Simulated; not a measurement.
# Fe4C4O12, PBE +U: a self-consistent calculation at fixed positions

Program: an electronic-structure code (development build), plane waves with its own PAW datasets. The cell matches entry 9015997 of the Crystallography Open Database, at 1.000 times its volume per atom.

## Input

Lengths are in Å, energies in eV and positions fractional. Keys for the starting density, mixing and convergence are left out.

```yaml
crystal:
  lattice:
    - [4.36741345, 2.5215187, 8.49414411]
    - [-2.18370672, 1.26075935, 4.24707206]
    - [0.0, -2.5215287, 4.24707206]
  atoms:
    - { symbol: Fe, position: [0.0, 0.0, 0.0] }
    - { symbol: Fe, position: [0.5, 0.0, 0.0] }
    - { symbol: Fe, position: [0.25, 0.5, 0.5] }
    - { symbol: Fe, position: [0.75, 0.5, 0.5] }
    - { symbol: C, position: [0.125, 0.25, 0.25] }
    - { symbol: C, position: [0.625, 0.25, 0.25] }
    - { symbol: C, position: [0.375, 0.75, 0.75] }
    - { symbol: C, position: [0.875, 0.75, 0.75] }
    - { symbol: O, position: [0.26925, 0.9615, 0.25] }
    - { symbol: O, position: [0.76925, 0.9615, 0.25] }
    - { symbol: O, position: [0.125, 0.5385, 0.9615] }
    - { symbol: O, position: [0.625, 0.5385, 0.9615] }
    - { symbol: O, position: [0.48075, 0.25, 0.5385] }
    - { symbol: O, position: [0.98075, 0.25, 0.5385] }
    - { symbol: O, position: [0.23075, 0.0385, 0.75] }
    - { symbol: O, position: [0.73075, 0.0385, 0.75] }
    - { symbol: O, position: [0.375, 0.4615, 0.0385] }
    - { symbol: O, position: [0.875, 0.4615, 0.0385] }
    - { symbol: O, position: [0.01925, 0.75, 0.4615] }
    - { symbol: O, position: [0.51925, 0.75, 0.4615] }
kpoints:
  mp_grid: { grid: [3, 5, 5], shift: [0.5, 0.5, 0.5] }
magnetization:
  spin_polarized: true
scf:
  occupations: { method: fermi_dirac }
hamiltonian:
  pseudopotentials: { kind: paw }
  xc: pbe
  hubbard:
    projectors: all-electron-ortho-atomic
    sites: [{ species: Fe, l: d, u_eff: 2.72 }]
basis:
  ecutwfc: 420
```

## Result

- Free energy: -25717.4155 eV per cell, -1285.8708 eV per atom (its zero depends on the PAW datasets)
- Energy extrapolated to zero smearing: -25717.4154 eV per cell
- Valence electrons: 152
- k-points at the start of the run: 24
- Spin: collinear, with every site's spin moment under 0.01 μB

Electrons near each atom are the smooth valence density's integral over a sphere (radii in Å: Fe 1.40, C 1.06, O 0.95). The spheres may overlap, only waves up to 11 Å⁻¹ are summed, and the values aren't ionic charges.

| Atom | Electrons |
|---|---|
| Fe 1 | 17.35 |
| Fe 2 | 17.35 |
| Fe 3 | 17.35 |
| Fe 4 | 17.35 |
| C 5 | 6.33 |
| C 6 | 6.33 |
| C 7 | 6.33 |
| C 8 | 6.33 |
| O 9 | 6.14 |
| O 10 | 6.14 |
| O 11 | 6.14 |
| O 12 | 6.14 |
| O 13 | 6.14 |
| O 14 | 6.14 |
| O 15 | 6.14 |
| O 16 | 6.14 |
| O 17 | 6.14 |
| O 18 | 6.14 |
| O 19 | 6.14 |
| O 20 | 6.14 |

Long-wave Fourier components of the smooth valence density, as its integral over the cell times exp(-iG·r), in electrons:

| h k l | d, Å | Re | Im |
|---|---|---|---|
| 0 1 1 | 3.252 | 29.2 | 0.00 |
| 2 1 0 | 3.252 | 29.2 | 0.00 |
| 2 0 1 | 3.252 | 29.2 | 0.00 |
| 2 2 1 | 2.436 | 54.2 | 0.00 |
| 2 1 2 | 2.436 | 54.2 | 0.00 |
| 4 1 1 | 2.436 | 54.2 | 0.00 |
| 2 0 -1 | 2.184 | 23.4 | 0.00 |
| 2 -1 0 | 2.184 | 23.4 | 0.00 |
| 0 1 -1 | 2.184 | 23.4 | 0.00 |
| 4 2 2 | 2.123 | -8.68 | 0.00 |
| 0 2 1 | 1.942 | 28.2 | 0.00 |
| 0 1 2 | 1.942 | -28.2 | 0.00 |
| 4 1 0 | 1.942 | 28.2 | 0.00 |
| 4 0 1 | 1.942 | -28.2 | 0.00 |

This state isn't known to be the ground state.
